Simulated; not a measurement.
# Ca2H2I2, PBE: a self-consistent calculation at fixed positions

Program: an electronic-structure code (development build), plane waves with its own PAW datasets. The cell is strained, with displaced atoms. It was generated, and needn't be a real material.

## Input

Lengths are in Å, energies in eV and positions fractional. Keys for the starting density, mixing and convergence are left out.

```yaml
crystal:
  lattice:
    - [3.974119, 0.153696, 0.038494]
    - [0.153696, 4.087404, 0.040777]
    - [0.084542, 0.089557, 8.786089]
  atoms:
    - { symbol: Ca, position: [0.98788, 0.488993, 0.1563] }
    - { symbol: Ca, position: [0.481271, 0.989567, 0.857476] }
    - { symbol: H, position: [0.973142, 0.028337, 0.000634] }
    - { symbol: H, position: [0.546764, 0.48353, 0.011445] }
    - { symbol: I, position: [0.999842, 0.517391, 0.674982] }
    - { symbol: I, position: [0.508256, 0.993239, 0.333083] }
kpoints:
  mp_grid: { grid: [5, 5, 2], shift: [0.5, 0.5, 0.0] }
magnetization:
  spin_polarized: false
scf:
  occupations: { method: gaussian, width: 0.0257 }
  lower_state_search: "off"
hamiltonian:
  pseudopotentials: { kind: paw }
  xc: pbe
basis:
  ecutwfc: 420
```

## Result

- Free energy: -18697.7324 eV per cell, -3116.2887 eV per atom (its zero depends on the PAW datasets)
- Energy extrapolated to zero smearing: -18697.7324 eV per cell
- Valence electrons: 56
- k-points at the start of the run: 26
- Spin: not polarised

Electrons near each atom are the smooth valence density's integral over a sphere (radii in Å: Ca 1.40, H 0.66, I 1.40). The spheres may overlap, only waves up to 11 Å⁻¹ are summed, and the values aren't ionic charges.

| Atom | Electrons |
|---|---|
| Ca 1 | 8.40 |
| Ca 2 | 8.37 |
| H 3 | 0.65 |
| H 4 | 0.65 |
| I 5 | 15.15 |
| I 6 | 15.16 |

Long-wave Fourier components of the smooth valence density, as its integral over the cell times exp(-iG·r), in electrons:

| h k l | d, Å | Re | Im |
|---|---|---|---|
| 0 0 1 | 8.784 | -2.41 | -0.16 |
| 0 0 2 | 4.392 | -16.7 | 0.94 |
| 0 1 0 | 4.078 | 0.05 | 1.63 |
| 1 0 0 | 3.965 | 0.07 | 0.81 |
| 0 1 1 | 3.726 | -1.57 | -11.5 |
| 0 1 -1 | 3.672 | 1.33 | 9.24 |
| 1 0 1 | 3.639 | 1.66 | 10.4 |
| 1 0 -1 | 3.590 | -1.42 | -10.4 |
| 0 1 2 | 3.017 | 1.55 | 26.7 |
| 1 0 2 | 2.970 | -1.13 | -27.1 |
| 0 1 -2 | 2.960 | 1.94 | -28.3 |
| 1 1 0 | 2.957 | -29.2 | -0.81 |
| 0 0 3 | 2.928 | 10.8 | -0.32 |
| 1 0 -2 | 2.917 | -2.33 | 26.8 |

This state isn't known to be the ground state.
